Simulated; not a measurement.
# Te2Cu3O6Br2, LDA: a self-consistent calculation at fixed positions

Program: an electronic-structure code (development build), plane waves with its own PAW datasets. The cell is strained, with displaced atoms. It was generated, and needn't be a real material.

## Input

Lengths are in Å, energies in eV and positions fractional. Keys for the starting density, mixing and convergence are left out.

```yaml
crystal:
  lattice:
    - [-7.886207, 0.074989, -0.014221]
    - [-1.302849, -3.033388, 4.334563]
    - [-1.360263, 3.080858, 4.350096]
  atoms:
    - { symbol: Te, position: [0.723322, 0.650519, 0.68633], spin: 0.0 }
    - { symbol: Te, position: [0.219389, 0.355541, 0.362097], spin: 0.0 }
    - { symbol: Cu, position: [0.646879, 0.074108, 0.072531], spin: 1.0 }
    - { symbol: Cu, position: [0.331534, 0.910181, 0.929519], spin: 1.0 }
    - { symbol: O, position: [0.630748, 0.391938, 0.776037], spin: 0.0 }
    - { symbol: O, position: [0.370594, 0.210481, 0.610176], spin: 0.0 }
    - { symbol: O, position: [0.365473, 0.646044, 0.196382], spin: 0.0 }
    - { symbol: O, position: [0.641111, 0.772999, 0.411875], spin: 0.0 }
    - { symbol: Cu, position: [0.506565, 0.497182, 0.511826], spin: -1.0 }
    - { symbol: O, position: [0.351528, 0.17734, 0.156162], spin: 0.0 }
    - { symbol: O, position: [0.635404, 0.884088, 0.842302], spin: 0.0 }
    - { symbol: Br, position: [0.855336, 0.202672, 0.17924], spin: 0.0 }
    - { symbol: Br, position: [0.1315, 0.744045, 0.792514], spin: 0.0 }
kpoints:
  mp_grid: { grid: [3, 4, 4], shift: [0.0, 0.0, 0.0] }
magnetization:
  spin_polarized: true
scf:
  occupations: { method: gaussian, width: 0.0625 }
hamiltonian:
  pseudopotentials: { kind: paw }
  xc: lda
basis:
  ecutwfc: 420
```

## Result

- Free energy: -42028.4127 eV per cell, -3232.9548 eV per atom (its zero depends on the PAW datasets)
- Energy extrapolated to zero smearing: -42028.4092 eV per cell
- Valence electrons: 139
- k-points at the start of the run: 26
- Spin: collinear
- Total spin moment of the cell: about 0.3 μB

Electrons near each atom are the smooth valence density's integral over a sphere (radii in Å: Te 1.40, Cu 1.40, O 0.95, Br 1.40). The spheres may overlap, only waves up to 11 Å⁻¹ are summed, and the values aren't ionic charges. The spin moments are the program's own, from other spheres that don't overlap.

| Atom | Electrons | Spin moment, μB |
|---|---|---|
| Te 1 | 16.93 | 0.00 |
| Te 2 | 14.97 | 0.00 |
| Cu 3 | 19.19 | 0.23 |
| Cu 4 | 19.52 | 0.11 |
| O 5 | 6.14 | 0.01 |
| O 6 | 5.75 | -0.01 |
| O 7 | 5.80 | 0.00 |
| O 8 | 6.02 | 0.01 |
| Cu 9 | 19.43 | -0.17 |
| O 10 | 5.76 | 0.01 |
| O 11 | 5.85 | 0.03 |
| Br 12 | 6.16 | 0.03 |
| Br 13 | 6.06 | 0.02 |

Long-wave Fourier components of the smooth valence density, as its integral over the cell times exp(-iG·r), in electrons:

| h k l | d, Å | Re | Im |
|---|---|---|---|
| 1 0 0 | 7.543 | -52.0 | -0.32 |
| 0 0 1 | 5.012 | 4.06 | 4.24 |
| 0 1 0 | 4.988 | -0.15 | 1.40 |
| 1 0 1 | 4.575 | -9.22 | -4.04 |
| 1 1 0 | 4.490 | -6.07 | -1.69 |
| 1 1 1 | 4.353 | 17.5 | 3.08 |
| 0 1 1 | 4.345 | 25.0 | -0.41 |
| 1 -1 0 | 3.894 | 7.15 | 2.58 |
| 1 0 -1 | 3.864 | 12.0 | 4.39 |
| 2 0 0 | 3.772 | -22.8 | -10.7 |
| 2 1 1 | 3.376 | -10.6 | -4.64 |
| 1 -1 -1 | 3.365 | -78.7 | -4.33 |
| 2 0 1 | 3.317 | -11.2 | 4.66 |
| 2 1 0 | 3.259 | -12.8 | 1.58 |

This state isn't known to be the ground state.
